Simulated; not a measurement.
# O4Cu2Ag2, a composed functional: a self-consistent calculation at fixed positions

Program: an electronic-structure code (development build), plane waves with its own PAW datasets. The cell matches entry 1509290 of the Crystallography Open Database, at 1.016 times its volume per atom.

## Input

Lengths are in Å, energies in eV and positions fractional. Keys for the starting density, mixing and convergence are left out.

```yaml
crystal:
  lattice:
    - [5.897517, 0.0, 0.0]
    - [0.0, 2.821421, 0.0]
    - [-1.898834, 0.0, 5.807421]
  atoms:
    - { symbol: O, position: [0.2969, 0.504, 0.3561] }
    - { symbol: O, position: [0.7031, 0.004, 0.1439] }
    - { symbol: O, position: [0.7031, 0.496, 0.6439] }
    - { symbol: O, position: [0.2969, 0.996, 0.8561] }
    - { symbol: Cu, position: [0.5, 0.0, 0.5] }
    - { symbol: Cu, position: [0.5, 0.5, 0.0] }
    - { symbol: Ag, position: [0.0, 0.0, 0.0] }
    - { symbol: Ag, position: [0.0, 0.5, 0.5] }
kpoints:
  mp_grid: { grid: [3, 6, 3], shift: [0.0, 0.0, 0.0] }
magnetization:
  spin_polarized: false
scf:
  occupations: { method: methfessel_paxton, width: 0.2815 }
  lower_state_search: "off"
hamiltonian:
  pseudopotentials: { kind: paw }
  xc: { exchange: r2scan, correlation: pbe }
basis:
  ecutwfc: 500
```

## Result

- Free energy: -30736.3207 eV per cell, -3842.0401 eV per atom (its zero depends on the PAW datasets)
- Energy extrapolated to zero smearing: -30736.3280 eV per cell
- Valence electrons: 100
- k-points at the start of the run: 20
- Spin: not polarised

Electrons near each atom are the smooth valence density's integral over a sphere (radii in Å: O 0.95, Cu 1.40, Ag 1.40). The spheres may overlap, only waves up to 11 Å⁻¹ are summed, and the values aren't ionic charges.

| Atom | Electrons |
|---|---|
| O 1 | 5.64 |
| O 2 | 5.64 |
| O 3 | 5.64 |
| O 4 | 5.64 |
| Cu 5 | 19.40 |
| Cu 6 | 19.40 |
| Ag 7 | 17.98 |
| Ag 8 | 17.98 |

Long-wave Fourier components of the smooth valence density, as its integral over the cell times exp(-iG·r), in electrons:

| h k l | d, Å | Re | Im |
|---|---|---|---|
| 1 0 0 | 5.606 | -7.70 | 0.00 |
| 1 0 -2 | 2.985 | -18.6 | 0.00 |
| 0 0 2 | 2.904 | 48.9 | 0.00 |
| 2 0 0 | 2.803 | 37.8 | 0.00 |
| 0 1 1 | 2.538 | 5.16 | 0.00 |
| 0 1 -1 | 2.538 | 5.16 | 0.00 |
| 1 1 0 | 2.520 | 0.38 | 0.00 |
| 1 -1 0 | 2.520 | -0.38 | 0.00 |
| 1 1 -1 | 2.440 | 33.1 | 0.00 |
| 1 -1 -1 | 2.440 | 33.1 | 0.00 |
| 2 0 -2 | 2.429 | 58.2 | 0.00 |
| 1 0 2 | 2.303 | 9.13 | 0.00 |
| 1 1 1 | 2.202 | 51.3 | 0.00 |
| 1 -1 1 | 2.202 | 51.3 | 0.00 |

This state isn't known to be the ground state.
